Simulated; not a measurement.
# Ga16Na4, a composed functional: a self-consistent calculation at fixed positions

Program: an electronic-structure code (development build), plane waves with its own PAW datasets. The cell is strained, with displaced atoms. It was generated, and needn't be a real material.

## Input

Lengths are in Å, energies in eV and positions fractional. Keys for the starting density, mixing and convergence are left out.

```yaml
crystal:
  lattice:
    - [0.075911, 8.50861, 0.031759]
    - [8.471836, 0.075911, -0.013107]
    - [2.145669, 2.124973, -5.46569]
  atoms:
    - { symbol: Ga, position: [0.396742, 0.137426, 0.471678] }
    - { symbol: Ga, position: [0.352564, 0.617841, 0.519285] }
    - { symbol: Ga, position: [0.873429, 0.126744, 0.499916] }
    - { symbol: Ga, position: [0.88021, 0.642072, 0.48608] }
    - { symbol: Ga, position: [0.120658, 0.379372, 0.493096] }
    - { symbol: Ga, position: [0.118615, 0.883591, 0.504088] }
    - { symbol: Ga, position: [0.635248, 0.373218, 0.49731] }
    - { symbol: Ga, position: [0.629343, 0.86687, 0.480679] }
    - { symbol: Na, position: [0.996275, 0.998955, 0.998192] }
    - { symbol: Na, position: [0.002162, 0.503981, 0.992253] }
    - { symbol: Na, position: [0.513876, 0.014636, 0.987248] }
    - { symbol: Na, position: [0.509008, 0.508496, 0.984951] }
    - { symbol: Ga, position: [0.187172, 0.19456, 0.228519] }
    - { symbol: Ga, position: [0.200385, 0.691165, 0.22119] }
    - { symbol: Ga, position: [0.693874, 0.201887, 0.229948] }
    - { symbol: Ga, position: [0.693998, 0.674206, 0.230686] }
    - { symbol: Ga, position: [0.306585, 0.317562, 0.77605] }
    - { symbol: Ga, position: [0.299619, 0.808444, 0.780879] }
    - { symbol: Ga, position: [0.825605, 0.289257, 0.76946] }
    - { symbol: Ga, position: [0.80956, 0.801702, 0.779918] }
kpoints:
  mp_grid: { grid: [3, 3, 4], shift: [0.5, 0.5, 0.0] }
magnetization:
  spin_polarized: false
scf:
  occupations: { method: fermi_dirac }
  lower_state_search: "off"
hamiltonian:
  pseudopotentials: { kind: paw }
  xc: { exchange: rpbe, correlation: lda }
basis:
  ecutwfc: 420
```

## Result

- Free energy: -67173.4063 eV per cell, -3358.6703 eV per atom (its zero depends on the PAW datasets)
- Energy extrapolated to zero smearing: -67173.3221 eV per cell
- Valence electrons: 244
- k-points at the start of the run: 19
- Spin: not polarised

Electrons near each atom are the smooth valence density's integral over a sphere (radii in Å: Ga 1.40, Na 1.40). The spheres may overlap, only waves up to 11 Å⁻¹ are summed, and the values aren't ionic charges.

| Atom | Electrons |
|---|---|
| Ga 1 | 12.05 |
| Ga 2 | 12.12 |
| Ga 3 | 12.16 |
| Ga 4 | 12.08 |
| Ga 5 | 12.14 |
| Ga 6 | 12.09 |
| Ga 7 | 12.13 |
| Ga 8 | 12.04 |
| Na 9 | 8.25 |
| Na 10 | 8.27 |
| Na 11 | 8.23 |
| Na 12 | 8.24 |
| Ga 13 | 12.23 |
| Ga 14 | 12.24 |
| Ga 15 | 12.27 |
| Ga 16 | 12.23 |
| Ga 17 | 12.17 |
| Ga 18 | 12.16 |
| Ga 19 | 12.19 |
| Ga 20 | 12.21 |

Long-wave Fourier components of the smooth valence density, as its integral over the cell times exp(-iG·r), in electrons:

| h k l | d, Å | Re | Im |
|---|---|---|---|
| 1 0 0 | 7.950 | 3.89 | 1.77 |
| 0 1 0 | 7.891 | -2.29 | -1.12 |
| 1 -1 0 | 5.950 | -0.47 | 1.42 |
| 0 1 1 | 5.536 | -1.74 | 1.36 |
| 1 0 1 | 5.516 | 0.89 | 0.61 |
| 0 0 1 | 5.470 | -45.4 | -1.74 |
| 1 1 0 | 5.306 | 2.62 | 4.82 |
| 1 1 1 | 5.292 | -2.24 | 1.58 |
| 1 -1 -1 | 4.042 | 5.38 | 0.16 |
| 1 -1 1 | 4.012 | -4.43 | -0.04 |
| 2 0 0 | 3.975 | -32.8 | -1.17 |
| 2 0 1 | 3.954 | -35.1 | 2.42 |
| 0 2 1 | 3.954 | -31.0 | -1.60 |
| 0 2 0 | 3.945 | -36.0 | -4.20 |

This state isn't known to be the ground state.
